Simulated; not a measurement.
# Li2GaF8Hf, r2SCAN: a self-consistent calculation at fixed positions

Program: an electronic-structure code (development build), plane waves with its own PAW datasets. The cell is a known structure type with other elements put in, at an estimated volume. It was generated, and needn't be a real material.

## Input

Lengths are in Å, energies in eV and positions fractional. Keys for the starting density, mixing and convergence are left out.

```yaml
crystal:
  lattice:
    - [0.0, 5.065613, 0.0]
    - [5.065613, 0.0, 0.0]
    - [2.532807, 2.532807, -5.220469]
  atoms:
    - { symbol: Li, position: [0.5, 0.5, 0.0] }
    - { symbol: Ga, position: [0.0, 0.0, 0.0] }
    - { symbol: F, position: [0.557, 0.6979, 0.1796] }
    - { symbol: F, position: [0.3021, 0.7366, 0.8204] }
    - { symbol: F, position: [0.2634, 0.1225, 0.1796] }
    - { symbol: F, position: [0.8775, 0.443, 0.8204] }
    - { symbol: F, position: [0.0072, 0.609, 0.3592] }
    - { symbol: F, position: [0.391, 0.3664, 0.6408] }
    - { symbol: F, position: [0.6336, 0.0318, 0.3592] }
    - { symbol: F, position: [0.9682, 0.9928, 0.6408] }
    - { symbol: Hf, position: [0.25, 0.75, 0.5] }
    - { symbol: Li, position: [0.75, 0.25, 0.5] }
kpoints:
  mp_grid: { grid: [4, 4, 4], shift: [0.0, 0.0, 0.0] }
magnetization:
  spin_polarized: false
scf:
  occupations: { method: fermi_dirac, width: 0.0368 }
  lower_state_search: "off"
hamiltonian:
  pseudopotentials: { kind: paw }
  xc: r2scan
basis:
  ecutwfc: 500
```

## Result

- Free energy: -26427.3460 eV per cell, -2202.2788 eV per atom (its zero depends on the PAW datasets)
- Energy extrapolated to zero smearing: -26427.3308 eV per cell
- Valence electrons: 101
- k-points at the start of the run: 14
- Spin: not polarised

Electrons near each atom are the smooth valence density's integral over a sphere (radii in Å: Li 1.40, Ga 1.40, F 0.96, Hf 1.40). The spheres may overlap, only waves up to 11 Å⁻¹ are summed, and the values aren't ionic charges.

| Atom | Electrons |
|---|---|
| Li 1 | 3.82 |
| Ga 2 | 11.48 |
| F 3 | 6.76 |
| F 4 | 6.76 |
| F 5 | 6.76 |
| F 6 | 6.76 |
| F 7 | 6.78 |
| F 8 | 6.78 |
| F 9 | 6.78 |
| F 10 | 6.78 |
| Hf 11 | 24.28 |
| Li 12 | 3.76 |

Long-wave Fourier components of the smooth valence density, as its integral over the cell times exp(-iG·r), in electrons:

| h k l | d, Å | Re | Im |
|---|---|---|---|
| 0 0 1 | 5.221 | -16.3 | 0.00 |
| 0 1 0 | 4.558 | 7.78 | 22.8 |
| 0 1 1 | 4.558 | 7.78 | -22.8 |
| 1 0 1 | 4.558 | 7.78 | 22.8 |
| 1 0 0 | 4.558 | 7.78 | -22.8 |
| 1 1 1 | 3.582 | -10.5 | 0.00 |
| 1 -1 0 | 3.582 | -10.5 | 0.00 |
| 1 1 2 | 2.954 | 27.0 | 0.18 |
| 1 1 0 | 2.954 | 27.0 | -0.18 |
| 1 -1 1 | 2.954 | 27.0 | -0.18 |
| 1 -1 -1 | 2.954 | 27.0 | 0.18 |
| 0 1 2 | 2.869 | 0.88 | 5.58 |
| 0 1 -1 | 2.869 | 0.88 | -5.58 |
| 1 0 2 | 2.869 | 0.88 | -5.58 |

This state isn't known to be the ground state.
